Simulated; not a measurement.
# Hg2F2Cr2, PBE: a self-consistent calculation at fixed positions

Program: an electronic-structure code (development build), plane waves with its own PAW datasets. The cell is a known structure type with other elements put in, then strained and with its atoms displaced. It was generated, and needn't be a real material.

## Input

Lengths are in Å, energies in eV and positions fractional. Keys for the starting density, mixing and convergence are left out.

```yaml
crystal:
  lattice:
    - [3.659952, 0.011009, -0.037171]
    - [0.011009, 3.704406, -0.019947]
    - [-0.065533, -0.035168, 6.379782]
  atoms:
    - { symbol: Hg, position: [0.251239, 0.250235, 0.21508] }
    - { symbol: Hg, position: [0.754243, 0.756481, 0.794436] }
    - { symbol: F, position: [0.248793, 0.754498, 0.008728] }
    - { symbol: F, position: [0.747845, 0.23597, 0.993118] }
    - { symbol: Cr, position: [0.252016, 0.245311, 0.644067] }
    - { symbol: Cr, position: [0.770199, 0.74598, 0.353478] }
kpoints:
  mp_grid: { grid: [5, 5, 3], shift: [0.5, 0.5, 0.5] }
magnetization:
  spin_polarized: false
scf:
  occupations: { method: fermi_dirac }
  lower_state_search: "off"
hamiltonian:
  pseudopotentials: { kind: paw }
  xc: pbe
basis:
  ecutwfc: 420
```

## Result

- Free energy: -35990.3812 eV per cell, -5998.3969 eV per atom (its zero depends on the PAW datasets)
- Energy extrapolated to zero smearing: -35990.1952 eV per cell
- Valence electrons: 82
- k-points at the start of the run: 38
- Spin: not polarised

Electrons near each atom are the smooth valence density's integral over a sphere (radii in Å: Hg 1.40, F 0.96, Cr 1.40). The spheres may overlap, only waves up to 11 Å⁻¹ are summed, and the values aren't ionic charges.

| Atom | Electrons |
|---|---|
| Hg 1 | 18.80 |
| Hg 2 | 18.80 |
| F 3 | 6.74 |
| F 4 | 6.74 |
| Cr 5 | 12.95 |
| Cr 6 | 12.96 |

Long-wave Fourier components of the smooth valence density, as its integral over the cell times exp(-iG·r), in electrons:

| h k l | d, Å | Re | Im |
|---|---|---|---|
| 0 0 1 | 6.378 | 6.38 | -0.46 |
| 0 1 0 | 3.704 | 1.28 | 0.01 |
| 1 0 0 | 3.659 | 1.44 | -0.08 |
| 0 1 -1 | 3.218 | 10.5 | -0.07 |
| 1 0 -1 | 3.202 | 10.2 | 1.58 |
| 0 0 2 | 3.189 | -16.7 | 1.18 |
| 0 1 1 | 3.188 | -8.88 | 1.85 |
| 1 0 1 | 3.147 | -11.3 | 0.28 |
| 1 1 0 | 2.611 | -28.6 | 1.95 |
| 1 -1 0 | 2.596 | 28.4 | -1.35 |
| 1 1 -1 | 2.435 | 14.1 | 0.02 |
| 0 1 -2 | 2.430 | 24.4 | 0.52 |
| 1 0 -2 | 2.429 | 25.5 | -0.89 |
| 1 -1 -1 | 2.410 | -13.3 | 1.24 |

This state isn't known to be the ground state.
